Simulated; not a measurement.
# Se4C4N4Au4, PBE: a self-consistent calculation at fixed positions

Program: an electronic-structure code (development build), plane waves with its own PAW datasets. The cell is a known structure type with other elements put in, at an estimated volume. It was generated, and needn't be a real material.

## Input

Lengths are in Å, energies in eV and positions fractional. Keys for the starting density, mixing and convergence are left out.

```yaml
crystal:
  lattice:
    - [4.223714, 0.0, 0.0]
    - [0.0, 7.285726, 0.0]
    - [0.0, 0.0, 11.605645]
  atoms:
    - { symbol: Se, position: [0.0, 0.525, 0.239] }
    - { symbol: Se, position: [0.5, 0.975, 0.739] }
    - { symbol: Se, position: [0.0, 0.475, 0.761] }
    - { symbol: Se, position: [0.5, 0.025, 0.261] }
    - { symbol: C, position: [0.0, 0.656, 0.106] }
    - { symbol: C, position: [0.5, 0.844, 0.606] }
    - { symbol: C, position: [0.0, 0.344, 0.894] }
    - { symbol: C, position: [0.5, 0.156, 0.394] }
    - { symbol: "N", position: [0.0, 0.758, 0.029] }
    - { symbol: "N", position: [0.5, 0.742, 0.529] }
    - { symbol: "N", position: [0.0, 0.242, 0.971] }
    - { symbol: "N", position: [0.5, 0.258, 0.471] }
    - { symbol: Au, position: [0.0, 0.1718, 0.1434] }
    - { symbol: Au, position: [0.5, 0.3282, 0.6434] }
    - { symbol: Au, position: [0.0, 0.8282, 0.8566] }
    - { symbol: Au, position: [0.5, 0.6718, 0.3566] }
kpoints:
  mp_grid: { grid: [4, 3, 2], shift: [0.5, 0.0, 0.5] }
magnetization:
  spin_polarized: false
scf:
  occupations: { method: cold, width: 0.0715 }
  lower_state_search: "off"
hamiltonian:
  pseudopotentials: { kind: paw }
  xc: pbe
basis:
  ecutwfc: 420
```

## Result

- Free energy: -77005.1366 eV per cell, -4812.8210 eV per atom (its zero depends on the PAW datasets)
- Energy extrapolated to zero smearing: -77005.1366 eV per cell
- Valence electrons: 176
- k-points at the start of the run: 4
- Spin: not polarised

Electrons near each atom are the smooth valence density's integral over a sphere (radii in Å: Se 1.40, C 1.06, N 1.02, Au 1.40). The spheres may overlap, only waves up to 11 Å⁻¹ are summed, and the values aren't ionic charges.

| Atom | Electrons |
|---|---|
| Se 1 | 15.23 |
| Se 2 | 15.23 |
| Se 3 | 15.23 |
| Se 4 | 15.23 |
| C 5 | 4.75 |
| C 6 | 4.75 |
| C 7 | 4.75 |
| C 8 | 4.75 |
| N 9 | 5.36 |
| N 10 | 5.36 |
| N 11 | 5.36 |
| N 12 | 5.36 |
| Au 13 | 17.80 |
| Au 14 | 17.80 |
| Au 15 | 17.80 |
| Au 16 | 17.80 |

Long-wave Fourier components of the smooth valence density, as its integral over the cell times exp(-iG·r), in electrons:

| h k l | d, Å | Re | Im |
|---|---|---|---|
| 0 1 1 | 6.171 | 10.6 | 0.00 |
| 0 1 -1 | 6.171 | 10.6 | 0.00 |
| 0 0 2 | 5.803 | -51.3 | 0.00 |
| 0 1 2 | 4.539 | -35.4 | 0.00 |
| 0 1 -2 | 4.539 | 35.4 | 0.00 |
| 1 0 1 | 3.969 | 63.2 | 0.00 |
| 1 0 -1 | 3.969 | 63.2 | 0.00 |
| 1 1 0 | 3.654 | -27.0 | 0.00 |
| 1 -1 0 | 3.654 | -27.0 | 0.00 |
| 0 2 0 | 3.643 | -3.42 | 0.00 |
| 1 1 1 | 3.485 | -21.0 | 0.00 |
| 1 1 -1 | 3.485 | 21.0 | 0.00 |
| 1 -1 1 | 3.485 | 21.0 | 0.00 |
| 1 -1 -1 | 3.485 | -21.0 | 0.00 |

This state isn't known to be the ground state.
